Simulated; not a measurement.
# V2P2Li2, r2SCAN: a self-consistent calculation at fixed positions

Program: an electronic-structure code (development build), plane waves with its own PAW datasets. The cell is a known structure type with other elements put in, at an estimated volume. It was generated, and needn't be a real material.

## Input

Lengths are in Å, energies in eV and positions fractional. Keys for the starting density, mixing and convergence are left out.

```yaml
crystal:
  lattice:
    - [4.01153112, 0.0, 0.0]
    - [-2.00576506, 3.47409103, 0.0]
    - [0.0, 0.0, 6.51741597]
  atoms:
    - { symbol: V, position: [0.3333, 0.6667, 0.059], spin: 2.0 }
    - { symbol: V, position: [0.6666, 0.3333, 0.559], spin: 2.0 }
    - { symbol: P, position: [0.3333, 0.6667, 0.444] }
    - { symbol: P, position: [0.6666, 0.3333, 0.944] }
    - { symbol: Li, position: [0.0, 0.0, 0.247] }
    - { symbol: Li, position: [0.0, 0.0, 0.747] }
kpoints:
  mp_grid: { grid: [5, 5, 3], shift: [0.0, 0.0, 0.5] }
magnetization:
  spin_polarized: true
scf:
  occupations: { method: fermi_dirac }
hamiltonian:
  pseudopotentials: { kind: paw }
  xc: r2scan
basis:
  ecutwfc: 500
```

## Result

- Free energy: -7765.5848 eV per cell, -1294.2641 eV per atom (its zero depends on the PAW datasets)
- Energy extrapolated to zero smearing: -7765.5467 eV per cell
- Valence electrons: 42
- k-points at the start of the run: 24
- Spin: collinear
- Total spin moment of the cell: about 5.8 μB

Electrons near each atom are the smooth valence density's integral over a sphere (radii in Å: V 1.40, P 1.39, Li 1.40). The spheres may overlap, only waves up to 11 Å⁻¹ are summed, and the values aren't ionic charges. The spin moments are the program's own, from other spheres that don't overlap.

| Atom | Electrons | Spin moment, μB |
|---|---|---|
| V 1 | 12.23 | 2.29 |
| V 2 | 12.23 | 2.29 |
| P 3 | 4.79 | -0.09 |
| P 4 | 4.79 | -0.09 |
| Li 5 | 2.87 | 0.07 |
| Li 6 | 2.87 | 0.07 |

Long-wave Fourier components of the smooth valence density, as its integral over the cell times exp(-iG·r), in electrons:

| h k l | d, Å | Re | Im |
|---|---|---|---|
| 0 1 0 | 3.474 | -7.61 | 0.00 |
| 1 0 0 | 3.474 | -7.62 | 0.00 |
| 1 -1 0 | 3.474 | -7.62 | 0.00 |
| 0 0 2 | 3.259 | 12.5 | -9.30 |
| 0 1 1 | 3.066 | 6.51 | 10.6 |
| 0 1 -1 | 3.066 | -6.51 | 10.6 |
| 1 0 1 | 3.066 | -6.50 | -10.6 |
| 1 0 -1 | 3.066 | 6.51 | -10.6 |
| 1 -1 1 | 3.066 | 6.50 | 10.6 |
| 1 -1 -1 | 3.066 | -6.51 | 10.6 |
| 0 1 2 | 2.377 | -8.98 | 4.06 |
| 0 1 -2 | 2.377 | -8.98 | -4.06 |
| 1 0 2 | 2.377 | -8.99 | 4.06 |
| 1 0 -2 | 2.377 | -8.99 | -4.06 |

This state isn't known to be the ground state.
